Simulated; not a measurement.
# Zn2CaSb3NiTi, a composed functional: a self-consistent calculation at fixed positions

Program: an electronic-structure code (development build), plane waves with its own PAW datasets. The cell is a stack of two films. It was generated, and needn't be a real material.

## Input

Lengths are in Å, energies in eV and positions fractional. Keys for the starting density, mixing and convergence are left out.

```yaml
crystal:
  lattice:
    - [4.41322, -0.004396, -0.010382]
    - [2.202803, 3.800764, -0.004013]
    - [-0.028847, 0.00378, 12.23588]
  atoms:
    - { symbol: Zn, position: [0.351407, 0.157593, 0.3339], spin: 1.2 }
    - { symbol: Zn, position: [0.002627, 0.817882, 0.156204], spin: 1.2 }
    - { symbol: Ca, position: [0.680982, 0.485366, 0.5838], spin: 1.2 }
    - { symbol: Sb, position: [0.376845, 0.159611, 0.081833], spin: 1.2 }
    - { symbol: Sb, position: [0.001894, 0.795185, 0.408418], spin: 1.2 }
    - { symbol: Ni, position: [0.311184, 0.795182, 0.850337], spin: 1.2 }
    - { symbol: Ti, position: [0.660075, 0.116229, 0.911774], spin: 1.2 }
    - { symbol: Sb, position: [0.00305, 0.444765, 0.774733], spin: 1.2 }
kpoints:
  mp_grid: { grid: [5, 5, 2], shift: [0.0, 0.5, 0.0] }
magnetization:
  spin_polarized: true
scf:
  occupations: { method: fermi_dirac }
  lower_state_search: "off"
hamiltonian:
  pseudopotentials: { kind: paw }
  xc: { exchange: r2scan, correlation: pbesol }
basis:
  ecutwfc: 500
```

## Result

- Free energy: -36370.2446 eV per cell, -4546.2806 eV per atom (its zero depends on the PAW datasets)
- Valence electrons: 109
- Spin: collinear
- Total spin moment of the cell: about 0.7 μB

Electrons near each atom are the smooth valence density's integral over a sphere (radii in Å: Zn 1.40, Ca 1.40, Sb 1.40, Ni 1.38, Ti 1.40). The spheres may overlap, only waves up to 11 Å⁻¹ are summed, and the values aren't ionic charges. The spin moments are the program's own, from other spheres that don't overlap.

| Atom | Electrons | Spin moment, μB |
|---|---|---|
| Zn 1 | 11.12 | 0.00 |
| Zn 2 | 11.14 | 0.02 |
| Ca 3 | 8.41 | 0.01 |
| Sb 4 | 13.35 | -0.01 |
| Sb 5 | 13.25 | 0.00 |
| Ni 6 | 17.59 | -0.25 |
| Ti 7 | 10.85 | 0.57 |
| Sb 8 | 13.29 | -0.01 |

Long-wave Fourier components of the smooth valence density, as its integral over the cell times exp(-iG·r), in electrons:

| h k l | d, Å | Re | Im |
|---|---|---|---|
| 0 0 1 | 12.236 | 15.4 | 4.62 |
| 0 0 2 | 6.118 | -6.25 | 22.2 |
| 0 0 3 | 4.079 | -18.1 | -13.5 |
| 1 0 0 | 3.821 | 4.52 | -16.3 |
| 1 1 0 | 3.814 | -6.17 | 11.5 |
| 0 1 0 | 3.803 | 11.6 | 6.58 |
| 1 0 -1 | 3.651 | -5.01 | -6.97 |
| 1 1 -1 | 3.645 | -23.8 | -6.04 |
| 1 0 1 | 3.642 | -15.9 | -12.6 |
| 1 1 1 | 3.637 | 22.4 | 14.0 |
| 0 1 1 | 3.632 | 10.3 | -21.7 |
| 0 1 -1 | 3.631 | 17.1 | 14.4 |
| 1 0 -2 | 3.247 | -22.8 | 11.7 |
| 1 1 -2 | 3.242 | 7.91 | 2.32 |

This state isn't known to be the ground state.
